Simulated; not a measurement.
# La4S4F4, r2SCAN: a self-consistent calculation at fixed positions

Program: an electronic-structure code (development build), plane waves with its own PAW datasets. The cell is strained, with displaced atoms. It was generated, and needn't be a real material.

## Input

Lengths are in Å, energies in eV and positions fractional. Keys for the starting density, mixing and convergence are left out.

```yaml
crystal:
  lattice:
    - [8.125275, -0.015517, -0.05866]
    - [-0.007759, 4.14283, 0.004362]
    - [4.011836, -0.000204, 6.996085]
  atoms:
    - { symbol: La, position: [0.989743, 0.196776, 0.241178] }
    - { symbol: La, position: [0.496145, 0.319455, 0.228566] }
    - { symbol: La, position: [0.470903, 0.807416, 0.790124] }
    - { symbol: La, position: [0.994667, 0.837559, 0.789188] }
    - { symbol: S, position: [0.300365, 0.269426, 0.626221] }
    - { symbol: S, position: [0.809552, 0.201777, 0.63129] }
    - { symbol: S, position: [0.213332, 0.682762, 0.329813] }
    - { symbol: S, position: [0.637085, 0.741181, 0.402699] }
    - { symbol: F, position: [0.406726, 0.380409, 0.991544] }
    - { symbol: F, position: [0.910083, 0.272616, 0.954869] }
    - { symbol: F, position: [0.156454, 0.796041, 0.99494] }
    - { symbol: F, position: [0.650899, 0.719871, 0.965043] }
kpoints:
  mp_grid: { grid: [3, 4, 3], shift: [0.5, 0.5, 0.0] }
magnetization:
  spin_polarized: false
scf:
  occupations: { method: cold, width: 0.1114 }
  lower_state_search: "off"
hamiltonian:
  pseudopotentials: { kind: paw }
  xc: r2scan
basis:
  ecutwfc: 500
```

## Result

- Free energy: -31947.0068 eV per cell, -2662.2506 eV per atom (its zero depends on the PAW datasets)
- Energy extrapolated to zero smearing: -31947.0068 eV per cell
- Valence electrons: 96
- k-points at the start of the run: 18
- Spin: not polarised

Electrons near each atom are the smooth valence density's integral over a sphere (radii in Å: La 1.40, S 1.32, F 0.96). The spheres may overlap, only waves up to 11 Å⁻¹ are summed, and the values aren't ionic charges.

| Atom | Electrons |
|---|---|
| La 1 | 8.08 |
| La 2 | 8.25 |
| La 3 | 8.20 |
| La 4 | 8.21 |
| S 5 | 5.45 |
| S 6 | 5.43 |
| S 7 | 5.47 |
| S 8 | 5.39 |
| F 9 | 6.79 |
| F 10 | 6.78 |
| F 11 | 6.78 |
| F 12 | 6.76 |

Long-wave Fourier components of the smooth valence density, as its integral over the cell times exp(-iG·r), in electrons:

| h k l | d, Å | Re | Im |
|---|---|---|---|
| 1 0 0 | 7.078 | -2.05 | -2.43 |
| 0 0 1 | 7.025 | 18.0 | 3.57 |
| 1 0 1 | 6.990 | -1.43 | 0.42 |
| 0 1 0 | 4.143 | -1.24 | 1.15 |
| 1 0 -1 | 4.083 | 3.03 | -2.79 |
| 2 0 1 | 4.062 | 1.75 | -0.36 |
| 1 0 2 | 4.032 | -4.74 | 2.24 |
| 1 -1 0 | 3.582 | 7.60 | 6.32 |
| 0 1 1 | 3.572 | -11.5 | 9.59 |
| 1 1 0 | 3.569 | 11.7 | -1.83 |
| 1 -1 1 | 3.567 | 2.23 | -3.45 |
| 0 1 -1 | 3.565 | 4.90 | -2.66 |
| 1 1 1 | 3.560 | 9.02 | -4.77 |
| 2 0 0 | 3.539 | 11.5 | 2.23 |

This state isn't known to be the ground state.
